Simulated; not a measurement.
# Sc3Ag3Sn3, a composed functional: a self-consistent calculation at fixed positions

Program: an electronic-structure code (development build), plane waves with its own PAW datasets. The cell matches entry 4307156 of the Crystallography Open Database, at 0.983 times its volume per atom.

## Input

Lengths are in Å, energies in eV and positions fractional. Keys for the starting density, mixing and convergence are left out.

```yaml
crystal:
  lattice:
    - [3.520945, 6.098454, 0.0]
    - [-3.520945, 6.098454, 0.0]
    - [0.0, 0.0, 4.314426]
  atoms:
    - { symbol: Sc, position: [0.5618, 0.4382, 0.5] }
    - { symbol: Sc, position: [0.4382, 0.0, 0.5] }
    - { symbol: Sc, position: [0.0, 0.5618, 0.5] }
    - { symbol: Ag, position: [0.2434, 0.7566, 0.0] }
    - { symbol: Ag, position: [0.7566, 0.0, 0.0] }
    - { symbol: Ag, position: [0.0, 0.2434, 0.0] }
    - { symbol: Sn, position: [0.6667, 0.6666, 0.0] }
    - { symbol: Sn, position: [0.3333, 0.3334, 0.0] }
    - { symbol: Sn, position: [0.0, 0.0, 0.5] }
kpoints:
  mp_grid: { grid: [3, 3, 4], shift: [0.0, 0.0, 0.0] }
magnetization:
  spin_polarized: false
scf:
  occupations: { method: cold, width: 0.026 }
  lower_state_search: "off"
hamiltonian:
  pseudopotentials: { kind: paw }
  xc: { exchange: { pbe: 0.34, rpw86: 0.66 }, correlation: lyp }
basis:
  ecutwfc: 420
```

## Result

- Free energy: -47464.5702 eV per cell, -5273.8411 eV per atom (its zero depends on the PAW datasets)
- Energy extrapolated to zero smearing: -47464.5696 eV per cell
- Valence electrons: 132
- k-points at the start of the run: 12
- Spin: not polarised

Electrons near each atom are the smooth valence density's integral over a sphere (radii in Å: Sc 1.40, Ag 1.40, Sn 1.40). The spheres may overlap, only waves up to 11 Å⁻¹ are summed, and the values aren't ionic charges.

| Atom | Electrons |
|---|---|
| Sc 1 | 9.50 |
| Sc 2 | 9.50 |
| Sc 3 | 9.50 |
| Ag 4 | 18.27 |
| Ag 5 | 18.26 |
| Ag 6 | 18.27 |
| Sn 7 | 12.58 |
| Sn 8 | 12.58 |
| Sn 9 | 12.50 |

Long-wave Fourier components of the smooth valence density, as its integral over the cell times exp(-iG·r), in electrons:

| h k l | d, Å | Re | Im |
|---|---|---|---|
| 0 1 0 | 6.098 | 10.5 | 0.00 |
| 1 0 0 | 6.098 | 10.5 | 0.00 |
| 1 1 0 | 6.098 | 10.5 | 0.00 |
| 0 0 1 | 4.314 | 32.5 | 0.00 |
| 0 1 1 | 3.522 | 2.64 | 0.00 |
| 0 1 -1 | 3.522 | 2.64 | 0.00 |
| 1 0 1 | 3.522 | 2.65 | 0.00 |
| 1 0 -1 | 3.522 | 2.65 | 0.00 |
| 1 1 1 | 3.522 | 2.65 | 0.00 |
| 1 1 -1 | 3.522 | 2.65 | 0.00 |
| 1 -1 0 | 3.521 | 7.05 | 16.4 |
| 1 2 0 | 3.521 | 7.05 | 16.4 |
| 2 1 0 | 3.521 | 7.05 | -16.4 |
| 0 2 0 | 3.049 | 2.74 | 0.00 |

This state isn't known to be the ground state.
